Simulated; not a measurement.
# Hf2S2O5Cr2, LDA with spin-orbit coupling: a self-consistent calculation at fixed positions

Program: an electronic-structure code (development build), plane waves with its own PAW datasets. The cell is a known structure type with other elements put in, then strained and with its atoms displaced. It was generated, and needn't be a real material.

## Input

Lengths are in Å, energies in eV and positions fractional. Keys for the starting density, mixing and convergence are left out.

```yaml
crystal:
  lattice:
    - [-0.006423, 3.573508, -0.001999]
    - [3.532727, -0.006423, 0.000703]
    - [1.761031, 1.789577, -10.764721]
  atoms:
    - { symbol: Hf, position: [0.213301, 0.172506, 0.671499] }
    - { symbol: Hf, position: [0.856823, 0.819679, 0.310854] }
    - { symbol: S, position: [0.735633, 0.76864, 0.570322] }
    - { symbol: S, position: [0.315771, 0.299189, 0.396766] }
    - { symbol: O, position: [0.109603, 0.596632, 0.808862] }
    - { symbol: O, position: [0.622343, 0.123977, 0.789926] }
    - { symbol: O, position: [0.886958, 0.374673, 0.198149] }
    - { symbol: O, position: [0.471064, 0.845537, 0.202747] }
    - { symbol: Cr, position: [0.548301, 0.601431, 0.838523] }
    - { symbol: Cr, position: [0.460114, 0.474011, 0.141579] }
    - { symbol: O, position: [0.496193, 0.502882, 0.981616] }
kpoints:
  mp_grid: { grid: [5, 5, 2], shift: [0.0, 0.0, 0.5] }
magnetization:
  noncollinear: true
  spin_orbit: true
scf:
  occupations: { method: fermi_dirac }
hamiltonian:
  pseudopotentials: { kind: paw_fr }
  xc: lda
basis:
  ecutwfc: 420
```

## Result

- Free energy: -42157.4939 eV per cell, -3832.4994 eV per atom (its zero depends on the PAW datasets)
- Energy extrapolated to zero smearing: -42157.3764 eV per cell
- Valence electrons: 122
- k-points at the start of the run: 25
- Spin: spinor wavefunctions, with every site's spin moment under 0.01 μB

Electrons near each atom are the smooth valence density's integral over a sphere (radii in Å: Hf 1.40, S 1.32, O 0.95, Cr 1.40). The spheres may overlap, only waves up to 11 Å⁻¹ are summed, and the values aren't ionic charges.

| Atom | Electrons |
|---|---|
| Hf 1 | 24.08 |
| Hf 2 | 24.39 |
| S 3 | 5.45 |
| S 4 | 5.52 |
| O 5 | 5.86 |
| O 6 | 5.84 |
| O 7 | 5.85 |
| O 8 | 6.04 |
| Cr 9 | 16.60 |
| Cr 10 | 15.96 |
| O 11 | 5.93 |

Long-wave Fourier components of the smooth valence density, as its integral over the cell times exp(-iG·r), in electrons:

| h k l | d, Å | Re | Im |
|---|---|---|---|
| 0 0 1 | 10.764 | -2.13 | -0.53 |
| 0 0 2 | 5.382 | -44.5 | -2.03 |
| 0 0 3 | 3.588 | 6.69 | 4.34 |
| 1 0 1 | 3.526 | 3.05 | -3.38 |
| 1 0 0 | 3.525 | -10.8 | -0.36 |
| 0 1 0 | 3.486 | -8.05 | 4.93 |
| 0 1 1 | 3.486 | -0.90 | 5.27 |
| 1 0 2 | 3.200 | -30.7 | 1.88 |
| 1 0 -1 | 3.197 | -43.1 | 9.08 |
| 0 1 -1 | 3.170 | -43.2 | 1.79 |
| 0 1 2 | 3.169 | -35.2 | -5.68 |
| 1 0 3 | 2.751 | 12.4 | -1.44 |
| 1 0 -2 | 2.748 | 14.0 | -6.77 |
| 0 1 -2 | 2.732 | 16.6 | -1.84 |

A later search on this cell and these settings reached a lower state, so the state above isn't the ground state.
